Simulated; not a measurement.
# Ca4Cl4F4, a composed functional: a self-consistent calculation at fixed positions

Program: an electronic-structure code (development build), plane waves with its own PAW datasets. The cell is strained, with displaced atoms. It was generated, and needn't be a real material.

## Input

Lengths are in Å, energies in eV and positions fractional. Keys for the starting density, mixing and convergence are left out.

```yaml
crystal:
  lattice:
    - [7.68705, 0.036395, -0.006216]
    - [0.018197, 3.8232, 0.009488]
    - [3.838084, 0.03481, 6.703392]
  atoms:
    - { symbol: Ca, position: [0.008475, 0.241157, 0.215223] }
    - { symbol: Ca, position: [0.509577, 0.242286, 0.212162] }
    - { symbol: Ca, position: [0.468692, 0.771857, 0.833564] }
    - { symbol: Ca, position: [0.979985, 0.753262, 0.805701] }
    - { symbol: Cl, position: [0.326792, 0.209595, 0.630196] }
    - { symbol: Cl, position: [0.803067, 0.272225, 0.648791] }
    - { symbol: Cl, position: [0.194068, 0.728084, 0.354242] }
    - { symbol: Cl, position: [0.691282, 0.758745, 0.346251] }
    - { symbol: F, position: [0.381144, 0.304802, 0.989392] }
    - { symbol: F, position: [0.902681, 0.259811, 0.985613] }
    - { symbol: F, position: [0.118824, 0.781076, 0.016586] }
    - { symbol: F, position: [0.6237, 0.74372, 0.998894] }
kpoints:
  mp_grid: { grid: [3, 5, 3], shift: [0.0, 0.0, 0.0] }
magnetization:
  spin_polarized: false
scf:
  occupations: { method: gaussian, width: 0.0543 }
  lower_state_search: "off"
hamiltonian:
  pseudopotentials: { kind: paw }
  xc: { exchange: slater, correlation: pbe }
basis:
  ecutwfc: 420
```

## Result

- Free energy: -14274.5719 eV per cell, -1189.5477 eV per atom (its zero depends on the PAW datasets)
- Energy extrapolated to zero smearing: -14274.5719 eV per cell
- Valence electrons: 96
- k-points at the start of the run: 23
- Spin: not polarised

Electrons near each atom are the smooth valence density's integral over a sphere (radii in Å: Ca 1.40, Cl 1.28, F 0.96). The spheres may overlap, only waves up to 11 Å⁻¹ are summed, and the values aren't ionic charges.

| Atom | Electrons |
|---|---|
| Ca 1 | 8.52 |
| Ca 2 | 8.47 |
| Ca 3 | 8.72 |
| Ca 4 | 8.51 |
| Cl 5 | 6.19 |
| Cl 6 | 6.19 |
| Cl 7 | 6.20 |
| Cl 8 | 6.20 |
| F 9 | 6.71 |
| F 10 | 6.68 |
| F 11 | 6.69 |
| F 12 | 6.69 |

Long-wave Fourier components of the smooth valence density, as its integral over the cell times exp(-iG·r), in electrons:

| h k l | d, Å | Re | Im |
|---|---|---|---|
| 0 0 1 | 6.706 | 22.8 | -1.28 |
| 1 0 0 | 6.674 | -0.13 | -0.77 |
| 1 0 1 | 6.665 | -0.62 | -0.51 |
| 1 0 -1 | 3.868 | 0.56 | -0.36 |
| 1 0 2 | 3.862 | -1.66 | -3.15 |
| 2 0 1 | 3.843 | 2.73 | -0.14 |
| 0 1 0 | 3.823 | 0.41 | 0.34 |
| 0 0 2 | 3.353 | 0.29 | 4.35 |
| 2 0 0 | 3.337 | 15.1 | 2.66 |
| 2 0 2 | 3.332 | -8.05 | 2.50 |
| 1 1 1 | 3.332 | 3.41 | -1.75 |
| 0 1 1 | 3.328 | -9.76 | 3.46 |
| 1 1 0 | 3.326 | 0.73 | -0.82 |
| 0 1 -1 | 3.314 | 7.82 | 2.44 |

This state isn't known to be the ground state.
